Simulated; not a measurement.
# Pt2N2, r2SCAN with spin-orbit coupling: a self-consistent calculation at fixed positions

Program: an electronic-structure code (development build), plane waves with its own PAW datasets. The cell is a known structure type with other elements put in, at an estimated volume. It was generated, and needn't be a real material.

## Input

Lengths are in Å, energies in eV and positions fractional. Keys for the starting density, mixing and convergence are left out.

```yaml
crystal:
  lattice:
    - [3.108138, 0.0, 0.0]
    - [-1.554069, 2.69173, 0.0]
    - [0.0, 0.0, 5.061952]
  atoms:
    - { symbol: Pt, position: [0.6667, 0.3333, 0.5912] }
    - { symbol: Pt, position: [0.3334, 0.6667, 0.0912] }
    - { symbol: "N", position: [0.6667, 0.3333, 0.9688] }
    - { symbol: "N", position: [0.3334, 0.6667, 0.4688] }
kpoints:
  mp_grid: { grid: [7, 7, 4], shift: [0.0, 0.0, 0.0] }
magnetization:
  noncollinear: true
  spin_orbit: true
scf:
  occupations: { method: cold, width: 0.0388 }
hamiltonian:
  pseudopotentials: { kind: paw_fr }
  xc: r2scan
basis:
  ecutwfc: 500
```

## Result

- Free energy: -25786.3539 eV per cell, -6446.5885 eV per atom (its zero depends on the PAW datasets)
- Energy extrapolated to zero smearing: -25786.3538 eV per cell
- Valence electrons: 46
- k-points at the start of the run: 48
- Spin: spinor wavefunctions, with every site's spin moment under 0.01 μB

Electrons near each atom are the smooth valence density's integral over a sphere (radii in Å: Pt 1.40, N 1.02). The spheres may overlap, only waves up to 11 Å⁻¹ are summed, and the values aren't ionic charges.

| Atom | Electrons |
|---|---|
| Pt 1 | 18.09 |
| Pt 2 | 18.09 |
| N 3 | 5.45 |
| N 4 | 5.45 |

Long-wave Fourier components of the smooth valence density, as the integral over the cell of the density times exp(-iG·r), in electrons:

| h k l | d, Å | Re | Im |
|---|---|---|---|
| 0 1 0 | 2.692 | -12.7 | 0.00 |
| 1 0 0 | 2.692 | -12.7 | 0.00 |
| 1 -1 0 | 2.692 | -12.7 | 0.00 |
| 0 0 2 | 2.531 | 12.7 | -14.3 |
| 0 1 1 | 2.377 | 8.75 | 7.64 |
| 0 1 -1 | 2.377 | -8.75 | 7.64 |
| 1 0 1 | 2.377 | -8.75 | -7.63 |
| 1 0 -1 | 2.377 | 8.75 | -7.64 |
| 1 -1 1 | 2.377 | 8.75 | 7.63 |
| 1 -1 -1 | 2.377 | -8.75 | 7.64 |
| 0 1 2 | 1.844 | -3.91 | 4.34 |
| 0 1 -2 | 1.844 | -3.91 | -4.34 |
| 1 0 2 | 1.844 | -3.91 | 4.35 |
| 1 0 -2 | 1.844 | -3.91 | -4.35 |

This state isn't known to be the ground state.
